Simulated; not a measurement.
# Sc2Ca6, a composed functional: a self-consistent calculation at fixed positions

Program: an electronic-structure code (development build), plane waves with its own PAW datasets. The cell is a known structure type with other elements put in, at an estimated volume. It was generated, and needn't be a real material.

## Input

Lengths are in Å, energies in eV and positions fractional. Keys for the starting density, mixing and convergence are left out.

```yaml
crystal:
  lattice:
    - [5.421178, 0.0, 0.0]
    - [-2.710589, 4.694882, 0.0]
    - [0.0, 0.0, 9.607467]
  atoms:
    - { symbol: Sc, position: [0.3333, 0.6667, 0.25] }
    - { symbol: Sc, position: [0.6666, 0.3333, 0.75] }
    - { symbol: Ca, position: [0.0, 0.0, 0.25] }
    - { symbol: Ca, position: [0.0, 0.0, 0.75] }
    - { symbol: Ca, position: [0.3333, 0.6667, 0.583] }
    - { symbol: Ca, position: [0.6666, 0.3333, 0.083] }
    - { symbol: Ca, position: [0.3333, 0.6667, 0.917] }
    - { symbol: Ca, position: [0.6667, 0.3334, 0.417] }
kpoints:
  mp_grid: { grid: [4, 4, 2], shift: [0.0, 0.0, 0.0] }
magnetization:
  spin_polarized: false
scf:
  occupations: { method: gaussian, width: 0.0699 }
  lower_state_search: "off"
hamiltonian:
  pseudopotentials: { kind: paw }
  xc:
    exchange: { pbe: { weight: 1.0, kappa: 1.038, mu: 0.2065 } }
    correlation: { pbe: { weight: 1.0, beta: 0.0686 } }
basis:
  ecutwfc: 420
```

## Result

- Free energy: -15152.8338 eV per cell, -1894.1042 eV per atom (its zero depends on the PAW datasets)
- Energy extrapolated to zero smearing: -15152.8082 eV per cell
- Valence electrons: 82
- k-points at the start of the run: 20
- Spin: not polarised

Electrons near each atom are the smooth valence density's integral over a sphere (radii in Å: Sc 1.40, Ca 1.40). The spheres may overlap, only waves up to 11 Å⁻¹ are summed, and the values aren't ionic charges.

| Atom | Electrons |
|---|---|
| Sc 1 | 9.53 |
| Sc 2 | 9.53 |
| Ca 3 | 8.52 |
| Ca 4 | 8.52 |
| Ca 5 | 8.51 |
| Ca 6 | 8.51 |
| Ca 7 | 8.51 |
| Ca 8 | 8.51 |

Long-wave Fourier components of the smooth valence density, as its integral over the cell times exp(-iG·r), in electrons:

| h k l | d, Å | Re | Im |
|---|---|---|---|
| 0 0 2 | 4.804 | -17.0 | 0.00 |
| 0 1 0 | 4.695 | -8.38 | 0.00 |
| 1 0 0 | 4.695 | -8.38 | -0.01 |
| 1 -1 0 | 4.695 | -8.39 | -0.01 |
| 0 1 1 | 4.218 | 1.54 | 0.00 |
| 0 1 -1 | 4.218 | -1.53 | 0.00 |
| 1 0 1 | 4.218 | -1.54 | 0.00 |
| 1 0 -1 | 4.218 | 1.53 | 0.00 |
| 1 -1 1 | 4.218 | 1.53 | 0.00 |
| 1 -1 -1 | 4.218 | -1.53 | 0.00 |
| 0 1 2 | 3.358 | -11.3 | 0.00 |
| 0 1 -2 | 3.358 | -11.3 | 0.00 |
| 1 0 2 | 3.358 | -11.3 | 0.00 |
| 1 0 -2 | 3.358 | -11.3 | 0.00 |

This state isn't known to be the ground state.
